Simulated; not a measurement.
# Ca4I2P2, PBE: a self-consistent calculation at fixed positions

Program: an electronic-structure code (development build), plane waves with its own PAW datasets. The cell is strained, with displaced atoms. It was generated, and needn't be a real material. It carries a charge of -2 e.

## Input

Lengths are in Å, energies in eV and positions fractional. Keys for the starting density, mixing and convergence are left out.

```yaml
crystal:
  lattice:
    - [6.761672, 3.805431, 0.052241]
    - [-2.185347, 3.68671, -0.016029]
    - [2.312472, 1.270536, 7.461816]
  atoms:
    - { symbol: Ca, position: [0.268908, 0.536242, 0.692516] }
    - { symbol: Ca, position: [0.768864, 0.031457, 0.693931] }
    - { symbol: Ca, position: [0.225109, 0.989545, 0.30488] }
    - { symbol: Ca, position: [0.739434, 0.478237, 0.300601] }
    - { symbol: I, position: [0.999173, 0.021709, 0.985497] }
    - { symbol: I, position: [0.510509, 0.509294, 0.003897] }
    - { symbol: P, position: [0.991168, 0.519066, 0.495136] }
    - { symbol: P, position: [0.479765, 0.940552, 0.521903] }
kpoints:
  mp_grid: { grid: [3, 4, 3], shift: [0.0, 0.5, 0.0] }
magnetization:
  spin_polarized: false
scf:
  occupations: { method: fermi_dirac, width: 0.0478 }
  lower_state_search: "off"
hamiltonian:
  pseudopotentials: { kind: paw }
  xc: pbe
total_charge: -2
basis:
  ecutwfc: 420
```

## Result

- Free energy: -23798.6768 eV per cell, -2974.8346 eV per atom (its zero depends on the PAW datasets)
- Energy extrapolated to zero smearing: -23798.6543 eV per cell
- Valence electrons: 86
- k-points at the start of the run: 18
- Spin: not polarised

Electrons near each atom are the smooth valence density's integral over a sphere (radii in Å: Ca 1.40, I 1.40, P 1.39). The spheres may overlap, only waves up to 11 Å⁻¹ are summed, and the values aren't ionic charges.

| Atom | Electrons |
|---|---|
| Ca 1 | 8.65 |
| Ca 2 | 8.54 |
| Ca 3 | 8.53 |
| Ca 4 | 8.52 |
| I 5 | 15.21 |
| I 6 | 15.20 |
| P 7 | 4.55 |
| P 8 | 4.57 |

Long-wave Fourier components of the smooth valence density, as the integral over the cell of the density times exp(-iG·r), in electrons:

| h k l | d, Å | Re | Im |
|---|---|---|---|
| 0 0 1 | 7.444 | 9.79 | 1.36 |
| 1 0 0 | 7.296 | 0.85 | 0.86 |
| 1 0 1 | 6.411 | -0.12 | 1.92 |
| 1 0 -1 | 4.502 | -0.51 | 1.08 |
| 0 1 0 | 4.285 | -0.21 | 0.30 |
| 1 0 2 | 3.893 | -0.46 | 4.55 |
| 2 0 1 | 3.830 | 21.3 | -1.47 |
| 1 -1 0 | 3.725 | 17.2 | 1.81 |
| 0 1 -1 | 3.725 | 0.49 | -4.09 |
| 0 0 2 | 3.722 | 8.77 | 0.47 |
| 0 1 1 | 3.702 | -0.68 | -0.33 |
| 1 1 0 | 3.665 | 25.3 | -4.55 |
| 2 0 0 | 3.648 | 3.41 | -0.24 |
| 1 -1 1 | 3.600 | 4.27 | 0.30 |

This state isn't known to be the ground state.
